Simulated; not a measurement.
# InOs, r2SCAN: a self-consistent calculation at fixed positions

Program: an electronic-structure code (development build), plane waves with its own PAW datasets. The cell is a known structure type with other elements put in, at an estimated volume. It was generated, and needn't be a real material.

## Input

Lengths are in Å, energies in eV and positions fractional. Keys for the starting density, mixing and convergence are left out.

```yaml
crystal:
  lattice:
    - [0.0, 2.871474, 2.871474]
    - [2.871474, 0.0, 2.871474]
    - [2.871474, 2.871474, 0.0]
  atoms:
    - { symbol: In, position: [0.0, 0.0, 0.0] }
    - { symbol: Os, position: [0.25, 0.25, 0.25] }
kpoints:
  mp_grid: { grid: [5, 5, 5], shift: [0.0, 0.0, 0.0] }
magnetization:
  spin_polarized: false
scf:
  occupations: { method: fermi_dirac, width: 0.0138 }
  lower_state_search: "off"
hamiltonian:
  pseudopotentials: { kind: paw }
  xc: r2scan
basis:
  ecutwfc: 500
```

## Result

- Free energy: -17004.7887 eV per cell, -8502.3944 eV per atom (its zero depends on the PAW datasets)
- Energy extrapolated to zero smearing: -17004.7850 eV per cell
- Valence electrons: 29
- k-points at the start of the run: 10
- Spin: not polarised

Electrons near each atom are the smooth valence density's integral over a sphere (radii in Å: In 1.40, Os 1.40). The spheres may overlap, only waves up to 11 Å⁻¹ are summed, and the values aren't ionic charges.

| Atom | Electrons |
|---|---|
| In 1 | 12.02 |
| Os 2 | 14.91 |

Long-wave Fourier components of the smooth valence density, as its integral over the cell times exp(-iG·r), in electrons:

| h k l | d, Å | Re | Im |
|---|---|---|---|
| 0 0 1 | 3.316 | 8.21 | -10.0 |
| 0 1 0 | 3.316 | 8.21 | -10.0 |
| 1 0 0 | 3.316 | 8.21 | -10.0 |
| 1 1 1 | 3.316 | 8.21 | 10.0 |
| 0 1 1 | 2.872 | -1.47 | 0.00 |
| 1 0 1 | 2.872 | -1.47 | 0.00 |
| 1 1 0 | 2.872 | -1.47 | 0.00 |
| 1 2 1 | 2.030 | 10.2 | 0.00 |
| 2 1 1 | 2.030 | 10.2 | 0.00 |
| 0 1 -1 | 2.030 | 10.2 | 0.00 |
| 1 0 -1 | 2.030 | 10.2 | 0.00 |
| 1 1 2 | 2.030 | 10.2 | 0.00 |
| 1 -1 0 | 2.030 | 10.2 | 0.00 |
| 1 1 -1 | 1.732 | 3.68 | -3.81 |

This state isn't known to be the ground state.
